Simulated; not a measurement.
# W2Co6, a composed functional: a self-consistent calculation at fixed positions

Program: an electronic-structure code (development build), plane waves with its own PAW datasets. The cell is a known structure type with other elements put in, then strained and with its atoms displaced. It was generated, and needn't be a real material.

## Input

Lengths are in Å, energies in eV and positions fractional. Keys for the starting density, mixing and convergence are left out.

```yaml
crystal:
  lattice:
    - [5.187227, 0.0017, 0.003999]
    - [-2.592141, 4.45853, 0.060816]
    - [0.003209, 0.058209, 4.062041]
  atoms:
    - { symbol: W, position: [0.332511, 0.657629, 0.278174] }
    - { symbol: W, position: [0.664846, 0.351375, 0.739847] }
    - { symbol: Co, position: [0.846468, 0.662417, 0.259136] }
    - { symbol: Co, position: [0.149558, 0.823807, 0.771885] }
    - { symbol: Co, position: [0.327268, 0.155995, 0.210559] }
    - { symbol: Co, position: [0.165556, 0.310704, 0.757682] }
    - { symbol: Co, position: [0.825338, 0.160697, 0.245745] }
    - { symbol: Co, position: [0.635424, 0.82476, 0.76768] }
kpoints:
  mp_grid: { grid: [2, 2, 3], shift: [0, 0, 0] }
magnetization:
  spin_polarized: false
scf:
  occupations: { method: gaussian, width: 0.0114 }
hamiltonian:
  pseudopotentials: { kind: paw }
  xc:
    exchange: hjs_pbesol
    correlation: pbesol
    exx: { coeff: 0.285, omega: 0.165 }
basis:
  ecutwfc: 420
```

## Result

The hybrid ran on the mesh above. Its free energy and density were then corrected to a 4×4×5 mesh, by adding the change that a PBEsol run showed between the two meshes.

- Free energy: -51194.5910 eV per cell, -6399.3239 eV per atom (its zero depends on the PAW datasets)
- Valence electrons: 130
- k-points at the start of the run: 8
- Spin: not polarised

Electrons near each atom are the smooth valence density's integral over a sphere (radii in Å: W 1.40, Co 1.39). The spheres may overlap, only waves up to 11 Å⁻¹ are summed, and the values aren't ionic charges.

| Atom | Electrons |
|---|---|
| W 1 | 12.59 |
| W 2 | 12.59 |
| Co 3 | 17.35 |
| Co 4 | 17.30 |
| Co 5 | 17.31 |
| Co 6 | 17.29 |
| Co 7 | 17.20 |
| Co 8 | 17.34 |

Long-wave Fourier components of the smooth valence density, as its integral over the cell times exp(-iG·r), in electrons:

| h k l | d, Å | Re | Im |
|---|---|---|---|
| 1 0 0 | 4.485 | 4.42 | -1.41 |
| 1 -1 0 | 4.482 | 4.56 | -1.87 |
| 0 1 0 | 4.458 | 4.47 | 0.84 |
| 0 0 1 | 4.061 | 5.03 | 0.40 |
| 0 1 1 | 3.045 | -4.57 | -2.75 |
| 1 0 1 | 3.034 | 9.50 | -5.16 |
| 1 -1 -1 | 3.029 | 10.9 | -4.99 |
| 1 -1 1 | 2.990 | -7.22 | 0.44 |
| 1 0 -1 | 2.987 | -10.5 | -1.31 |
| 0 1 -1 | 2.961 | 13.6 | -1.19 |
| 2 -1 0 | 2.594 | -10.9 | -9.74 |
| 1 1 0 | 2.579 | -11.0 | -2.46 |
| 1 -2 0 | 2.578 | -11.1 | 5.90 |
| 2 0 0 | 2.242 | -30.1 | -2.60 |

This state isn't known to be the ground state.
